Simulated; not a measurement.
# Sn2Mn2Pd4, PBE: a self-consistent calculation at fixed positions

Program: an electronic-structure code (development build), plane waves with its own PAW datasets. The cell is a slab in vacuum. It was generated, and needn't be a real material.

## Input

Lengths are in Å, energies in eV and positions fractional. Keys for the starting density, mixing and convergence are left out.

```yaml
crystal:
  lattice:
    - [4.513056, 0.0, 0.0]
    - [0.009464, -4.474549, 0.0]
    - [0.0, 0.0, 16.822332]
  atoms:
    - { symbol: Sn, position: [0.34804, 0.610783, 0.049565] }
    - { symbol: Sn, position: [0.884343, 0.04551, 0.24658] }
    - { symbol: Mn, position: [0.914198, 0.113943, 0.067093] }
    - { symbol: Mn, position: [0.351248, 0.536582, 0.252955] }
    - { symbol: Pd, position: [0.91461, 0.639923, 0.145213] }
    - { symbol: Pd, position: [0.429308, 0.048661, 0.351366] }
    - { symbol: Pd, position: [0.336454, 0.072731, 0.153821] }
    - { symbol: Pd, position: [0.887454, 0.538558, 0.34064] }
kpoints:
  mp_grid: { grid: [4, 4, 1], shift: [0.5, 0.0, 0.0] }
magnetization:
  spin_polarized: false
scf:
  occupations: { method: fermi_dirac }
  lower_state_search: "off"
hamiltonian:
  pseudopotentials: { kind: paw }
  xc: pbe
basis:
  ecutwfc: 420
```

## Result

- Free energy: -47732.1452 eV per cell, -5966.5181 eV per atom (its zero depends on the PAW datasets)
- Energy extrapolated to zero smearing: -47731.8184 eV per cell
- Valence electrons: 130
- k-points at the start of the run: 8
- Spin: not polarised

Electrons near each atom are the smooth valence density's integral over a sphere (radii in Å: Sn 1.40, Mn 1.40, Pd 1.40). The spheres may overlap, only waves up to 11 Å⁻¹ are summed, and the values aren't ionic charges.

| Atom | Electrons |
|---|---|
| Sn 1 | 12.22 |
| Sn 2 | 12.40 |
| Mn 3 | 14.26 |
| Mn 4 | 14.21 |
| Pd 5 | 17.52 |
| Pd 6 | 17.08 |
| Pd 7 | 17.46 |
| Pd 8 | 17.15 |

Long-wave Fourier components of the smooth valence density, as its integral over the cell times exp(-iG·r), in electrons:

| h k l | d, Å | Re | Im |
|---|---|---|---|
| 0 0 1 | 16.822 | 27.3 | -96.5 |
| 0 0 2 | 8.411 | -29.5 | -18.8 |
| 0 0 3 | 5.607 | 11.6 | -14.5 |
| 1 0 0 | 4.513 | 8.04 | -7.19 |
| 0 1 0 | 4.474 | 2.79 | 2.41 |
| 1 0 1 | 4.359 | 4.96 | -11.4 |
| 1 0 -1 | 4.359 | 13.9 | -0.53 |
| 0 1 1 | 4.324 | 3.95 | 0.80 |
| 0 1 -1 | 4.324 | 0.80 | 4.79 |
| 0 0 4 | 4.206 | -20.0 | -24.5 |
| 1 0 2 | 3.977 | -5.66 | -11.4 |
| 1 0 -2 | 3.977 | 6.85 | 13.1 |
| 0 1 2 | 3.950 | 4.65 | -6.41 |
| 0 1 -2 | 3.950 | -1.81 | 5.19 |

This state isn't known to be the ground state.
